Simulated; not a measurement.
# MnRb2Br6, a composed functional: a self-consistent calculation at fixed positions

Program: an electronic-structure code (development build), plane waves with its own PAW datasets. The cell is a known structure type with other elements put in, then strained and with its atoms displaced. It was generated, and needn't be a real material.

## Input

Lengths are in Å, energies in eV and positions fractional. Keys for the starting density, mixing and convergence are left out.

```yaml
crystal:
  lattice:
    - [3.791103, 6.16588, -0.043884]
    - [-3.716777, 6.122969, -0.017771]
    - [-0.020962, -0.028576, 5.823722]
  atoms:
    - { symbol: Mn, position: [0.021009, 0.999341, 0.514716] }
    - { symbol: Rb, position: [0.661739, 0.663856, 0.204714] }
    - { symbol: Rb, position: [0.345111, 0.325979, 0.790261] }
    - { symbol: Br, position: [0.156526, 0.154434, 0.26205] }
    - { symbol: Br, position: [0.695878, 0.160101, 0.315377] }
    - { symbol: Br, position: [0.150681, 0.705131, 0.26397] }
    - { symbol: Br, position: [0.314916, 0.835052, 0.738214] }
    - { symbol: Br, position: [0.844913, 0.851846, 0.725775] }
    - { symbol: Br, position: [0.830106, 0.340275, 0.696016] }
kpoints:
  mp_grid: { grid: [3, 3, 3], shift: [0.5, 0.0, 0.0] }
magnetization:
  spin_polarized: false
scf:
  occupations: { method: fermi_dirac }
  lower_state_search: "off"
hamiltonian:
  pseudopotentials: { kind: paw }
  xc: { exchange: { pbe: 0.6, b88: 0.4 }, correlation: pbe }
basis:
  ecutwfc: 420
```

## Result

- Free energy: -27181.4103 eV per cell, -3020.1567 eV per atom (its zero depends on the PAW datasets)
- Energy extrapolated to zero smearing: -27181.2203 eV per cell
- Valence electrons: 75
- k-points at the start of the run: 14
- Spin: not polarised

Electrons near each atom are the smooth valence density's integral over a sphere (radii in Å: Mn 1.40, Rb 1.40, Br 1.40). The spheres may overlap, only waves up to 11 Å⁻¹ are summed, and the values aren't ionic charges.

| Atom | Electrons |
|---|---|
| Mn 1 | 14.91 |
| Rb 2 | 7.45 |
| Rb 3 | 7.44 |
| Br 4 | 6.13 |
| Br 5 | 6.14 |
| Br 6 | 6.11 |
| Br 7 | 6.14 |
| Br 8 | 6.12 |
| Br 9 | 6.11 |

Long-wave Fourier components of the smooth valence density, as its integral over the cell times exp(-iG·r), in electrons:

| h k l | d, Å | Re | Im |
|---|---|---|---|
| 1 0 0 | 6.440 | 14.0 | -1.07 |
| 0 1 0 | 6.373 | 14.6 | 0.45 |
| 1 1 0 | 6.144 | 15.8 | -2.30 |
| 0 0 1 | 5.823 | -15.8 | 1.35 |
| 1 0 -1 | 4.343 | -17.3 | -0.83 |
| 0 1 1 | 4.301 | -11.3 | 2.49 |
| 0 1 -1 | 4.297 | -17.4 | 1.36 |
| 1 0 1 | 4.295 | -11.6 | -0.94 |
| 1 1 -1 | 4.247 | -11.2 | 0.34 |
| 1 1 1 | 4.206 | -19.1 | 1.43 |
| 1 -1 0 | 3.754 | 14.2 | -3.24 |
| 2 1 0 | 3.613 | 13.9 | -2.60 |
| 1 2 0 | 3.578 | 14.2 | 1.00 |
| 2 0 0 | 3.220 | -3.26 | -2.64 |

This state isn't known to be the ground state.
